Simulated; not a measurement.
# H2Br2, PBE with spin-orbit coupling: a self-consistent calculation at fixed positions

Program: an electronic-structure code (development build), plane waves with its own PAW datasets. The cell is strained, with displaced atoms. It was generated, and needn't be a real material.

## Input

Lengths are in Å, energies in eV and positions fractional. Keys for the starting density, mixing and convergence are left out.

```yaml
crystal:
  lattice:
    - [-2.766123, 0.025234, 2.798498]
    - [2.954307, -0.083019, 2.986683]
    - [-0.108252, 5.624219, -0.057785]
  atoms:
    - { symbol: H, position: [0.980265, 0.983437, 0.026606] }
    - { symbol: H, position: [0.519983, 0.51775, 0.516382] }
    - { symbol: Br, position: [0.970067, 0.987511, 0.517062] }
    - { symbol: Br, position: [0.47745, 0.504403, 0.005697] }
kpoints:
  mp_grid: { grid: [5, 4, 3], shift: [0.5, 0.5, 0.5] }
magnetization:
  noncollinear: true
  spin_orbit: true
scf:
  occupations: { method: fermi_dirac }
hamiltonian:
  pseudopotentials: { kind: paw_fr }
  xc: pbe
basis:
  ecutwfc: 420
```

## Result

- Free energy: -5594.2356 eV per cell, -1398.5589 eV per atom (its zero depends on the PAW datasets)
- Energy extrapolated to zero smearing: -5594.2123 eV per cell
- Valence electrons: 16
- k-points at the start of the run: 30
- Spin: spinor wavefunctions, with every site's spin moment under 0.01 μB

Electrons near each atom are the smooth valence density's integral over a sphere (radii in Å: H 0.66, Br 1.40). The spheres may overlap, only waves up to 11 Å⁻¹ are summed, and the values aren't ionic charges.

| Atom | Electrons |
|---|---|
| H 1 | 0.34 |
| H 2 | 0.34 |
| Br 3 | 5.77 |
| Br 4 | 5.78 |

Long-wave Fourier components of the smooth valence density, as its integral over the cell times exp(-iG·r), in electrons:

| h k l | d, Å | Re | Im |
|---|---|---|---|
| 0 0 1 | 5.620 | 0.03 | 0.33 |
| 0 1 0 | 4.198 | -0.01 | 0.63 |
| 1 0 0 | 3.934 | -0.04 | 0.36 |
| 0 1 -1 | 3.431 | -5.84 | -0.52 |
| 0 1 1 | 3.300 | -5.53 | 0.14 |
| 1 0 1 | 3.243 | -5.34 | -0.77 |
| 1 0 -1 | 3.204 | -5.07 | -1.34 |
| 1 1 0 | 2.888 | 5.89 | 0.95 |
| 1 -1 0 | 2.854 | 5.83 | 0.69 |
| 0 0 2 | 2.810 | 5.62 | -0.93 |
| 1 1 -1 | 2.588 | 0.08 | -0.22 |
| 1 -1 1 | 2.584 | -0.01 | 0.25 |
| 1 1 1 | 2.549 | 0.03 | 0.02 |
| 0 1 -2 | 2.381 | -0.10 | 0.52 |

This state isn't known to be the ground state.
